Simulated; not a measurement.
# Ni2Si2, PBE: a self-consistent calculation at fixed positions

Program: an electronic-structure code (development build), plane waves with its own PAW datasets. The cell matches entry 2300377 of the Crystallography Open Database, at 1.027 times its volume per atom.

## Input

Lengths are in Å, energies in eV and positions fractional. Keys for the starting density, mixing and convergence are left out.

```yaml
crystal:
  lattice:
    - [3.30243114, 0.0, 0.0]
    - [0.0, 3.05336922, 0.0]
    - [0.0, 0.0, 4.73927873]
  atoms:
    - { symbol: Ni, position: [0.25, 0.25, 0.34422], spin: 2, spin_axis: [-0.95044, 0.24503, 0.19138] }
    - { symbol: Ni, position: [0.75, 0.75, 0.65578], spin: 2, spin_axis: [0.47383, 0.69407, -0.54199] }
    - { symbol: Si, position: [0.25, 0.25, 0.8423] }
    - { symbol: Si, position: [0.75, 0.75, 0.1577] }
kpoints:
  mp_grid: { grid: [5, 6, 4], shift: [0.0, 0.0, 0.0] }
magnetization:
  noncollinear: true
  spin_orbit: false
scf:
  occupations: { method: fermi_dirac }
hamiltonian:
  pseudopotentials: { kind: paw }
  xc: pbe
basis:
  ecutwfc: 420
```

## Result

- Free energy: -12952.8767 eV per cell, -3238.2192 eV per atom (its zero depends on the PAW datasets)
- Energy extrapolated to zero smearing: -12952.8580 eV per cell
- Valence electrons: 44
- k-points at the start of the run: 36
- Spin: spinor wavefunctions, with every site's spin moment under 0.01 μB

Electrons near each atom are the smooth valence density's integral over a sphere (radii in Å: Ni 1.38, Si 1.40). The spheres may overlap, only waves up to 11 Å⁻¹ are summed, and the values aren't ionic charges.

| Atom | Electrons |
|---|---|
| Ni 1 | 18.06 |
| Ni 2 | 18.06 |
| Si 3 | 3.70 |
| Si 4 | 3.70 |

Long-wave Fourier components of the smooth valence density, as its integral over the cell times exp(-iG·r), in electrons:

| h k l | d, Å | Re | Im |
|---|---|---|---|
| 0 0 1 | 4.739 | -15.2 | 0.00 |
| 1 0 1 | 2.709 | -20.2 | 0.00 |
| 1 0 -1 | 2.709 | 20.2 | 0.00 |
| 0 1 1 | 2.567 | -19.8 | 0.00 |
| 0 1 -1 | 2.567 | 19.8 | 0.00 |
| 0 0 2 | 2.370 | -9.38 | 0.00 |
| 1 1 0 | 2.242 | -23.4 | 0.00 |
| 1 -1 0 | 2.242 | 23.4 | 0.00 |
| 1 1 1 | 2.027 | 11.7 | 0.00 |
| 1 1 -1 | 2.027 | 11.7 | 0.00 |
| 1 -1 1 | 2.027 | -11.7 | 0.00 |
| 1 -1 -1 | 2.027 | -11.7 | 0.00 |
| 1 0 2 | 1.925 | 18.5 | 0.00 |
| 1 0 -2 | 1.925 | -18.5 | 0.00 |

This state isn't known to be the ground state.
